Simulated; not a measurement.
# I6Cs2Te, PBE: a self-consistent calculation at fixed positions

Program: an electronic-structure code (development build), plane waves with its own PAW datasets. The cell is strained, with displaced atoms. It was generated, and needn't be a real material.

## Input

Lengths are in Å, energies in eV and positions fractional. Keys for the starting density, mixing and convergence are left out.

```yaml
crystal:
  lattice:
    - [-0.007464, 5.651712, 5.667865]
    - [5.620441, 0.000286, 5.660115]
    - [5.632432, 5.655953, -0.011705]
  atoms:
    - { symbol: I, position: [0.76043, 0.28957, 0.214149] }
    - { symbol: I, position: [0.249537, 0.748996, 0.27709] }
    - { symbol: I, position: [0.207607, 0.785732, 0.700036] }
    - { symbol: I, position: [0.727505, 0.269258, 0.738075] }
    - { symbol: I, position: [0.222731, 0.284761, 0.752203] }
    - { symbol: I, position: [0.772809, 0.713269, 0.214536] }
    - { symbol: Cs, position: [0.218189, 0.297914, 0.258762] }
    - { symbol: Cs, position: [0.766828, 0.755942, 0.736277] }
    - { symbol: Te, position: [0.997793, 0.997433, 0.991742] }
kpoints:
  mp_grid: { grid: [3, 3, 3], shift: [0.0, 0.5, 0.5] }
magnetization:
  spin_polarized: false
scf:
  occupations: { method: fermi_dirac, width: 0.0106 }
  lower_state_search: "off"
hamiltonian:
  pseudopotentials: { kind: paw }
  xc: pbe
basis:
  ecutwfc: 420
```

## Result

- Free energy: -63405.1702 eV per cell, -7045.0189 eV per atom (its zero depends on the PAW datasets)
- Energy extrapolated to zero smearing: -63405.1702 eV per cell
- Valence electrons: 136
- k-points at the start of the run: 14
- Spin: not polarised

Electrons near each atom are the smooth valence density's integral over a sphere (radii in Å: I 1.40, Cs 1.40, Te 1.40). The spheres may overlap, only waves up to 11 Å⁻¹ are summed, and the values aren't ionic charges.

| Atom | Electrons |
|---|---|
| I 1 | 15.11 |
| I 2 | 15.08 |
| I 3 | 15.11 |
| I 4 | 15.08 |
| I 5 | 15.10 |
| I 6 | 15.12 |
| Cs 7 | 6.70 |
| Cs 8 | 6.70 |
| Te 9 | 13.89 |

Long-wave Fourier components of the smooth valence density, as the integral over the cell of the density times exp(-iG·r), in electrons:

| h k l | d, Å | Re | Im |
|---|---|---|---|
| 0 0 1 | 6.536 | 11.4 | 0.91 |
| 1 0 0 | 6.530 | 23.5 | 0.72 |
| 1 1 1 | 6.518 | -1.41 | -0.41 |
| 0 1 0 | 6.518 | 3.12 | 0.62 |
| 1 1 0 | 5.670 | 28.8 | -2.06 |
| 1 0 1 | 5.654 | 27.2 | 13.0 |
| 0 1 1 | 5.630 | 27.8 | 1.83 |
| 0 1 -1 | 4.005 | -6.97 | -11.4 |
| 2 1 1 | 4.002 | -6.18 | 1.44 |
| 1 0 -1 | 4.002 | -3.14 | 9.14 |
| 1 1 2 | 3.991 | -2.72 | -1.45 |
| 1 2 1 | 3.988 | -2.13 | -4.09 |
| 1 -1 0 | 3.988 | -4.57 | -9.24 |
| 1 1 -1 | 3.420 | 9.91 | -1.55 |

This state isn't known to be the ground state.
